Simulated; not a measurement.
# Sr2P2Ag2, a composed functional: a self-consistent calculation at fixed positions

Program: an electronic-structure code (development build), plane waves with its own PAW datasets. The cell is a known structure type with other elements put in, at an estimated volume. It was generated, and needn't be a real material.

## Input

Lengths are in Å, energies in eV and positions fractional. Keys for the starting density, mixing and convergence are left out.

```yaml
crystal:
  lattice:
    - [2.187478, 3.788823, 0.0]
    - [-2.187478, 3.788823, 0.0]
    - [0.0, 0.0, 8.590327]
  atoms:
    - { symbol: Sr, position: [0.0, 0.0, 0.0] }
    - { symbol: Sr, position: [0.0, 0.0, 0.5] }
    - { symbol: P, position: [0.3333, 0.3334, 0.25] }
    - { symbol: P, position: [0.6666, 0.6667, 0.75] }
    - { symbol: Ag, position: [0.3333, 0.3334, 0.75] }
    - { symbol: Ag, position: [0.6666, 0.6667, 0.25] }
kpoints:
  mp_grid: { grid: [5, 5, 2], shift: [0.0, 0.0, 0.0] }
magnetization:
  spin_polarized: false
scf:
  occupations: { method: gaussian, width: 0.0205 }
  lower_state_search: "off"
hamiltonian:
  pseudopotentials: { kind: paw }
  xc: { exchange: b88, correlation: pbe }
basis:
  ecutwfc: 420
```

## Result

- Free energy: -23854.7314 eV per cell, -3975.7886 eV per atom (its zero depends on the PAW datasets)
- Energy extrapolated to zero smearing: -23854.7314 eV per cell
- Valence electrons: 68
- k-points at the start of the run: 18
- Spin: not polarised

Electrons near each atom are the smooth valence density's integral over a sphere (radii in Å: Sr 1.40, P 1.39, Ag 1.40). The spheres may overlap, only waves up to 11 Å⁻¹ are summed, and the values aren't ionic charges.

| Atom | Electrons |
|---|---|
| Sr 1 | 8.02 |
| Sr 2 | 8.02 |
| P 3 | 4.53 |
| P 4 | 4.53 |
| Ag 5 | 18.22 |
| Ag 6 | 18.22 |

Long-wave Fourier components of the smooth valence density, as its integral over the cell times exp(-iG·r), in electrons:

| h k l | d, Å | Re | Im |
|---|---|---|---|
| 0 0 2 | 4.295 | -24.2 | 0.00 |
| 0 1 0 | 3.789 | -5.59 | 0.01 |
| 1 0 0 | 3.789 | -5.59 | -0.01 |
| 1 1 0 | 3.789 | -5.58 | 0.00 |
| 0 1 1 | 3.467 | 19.8 | -0.01 |
| 0 1 -1 | 3.467 | -19.8 | 0.01 |
| 1 0 1 | 3.467 | 19.8 | 0.01 |
| 1 0 -1 | 3.467 | -19.8 | -0.01 |
| 1 1 1 | 3.467 | -19.8 | 0.00 |
| 1 1 -1 | 3.467 | 19.8 | 0.00 |
| 0 1 2 | 2.841 | 22.3 | 0.00 |
| 0 1 -2 | 2.841 | 22.3 | 0.00 |
| 1 0 2 | 2.841 | 22.3 | 0.00 |
| 1 0 -2 | 2.841 | 22.3 | 0.00 |

This state isn't known to be the ground state.
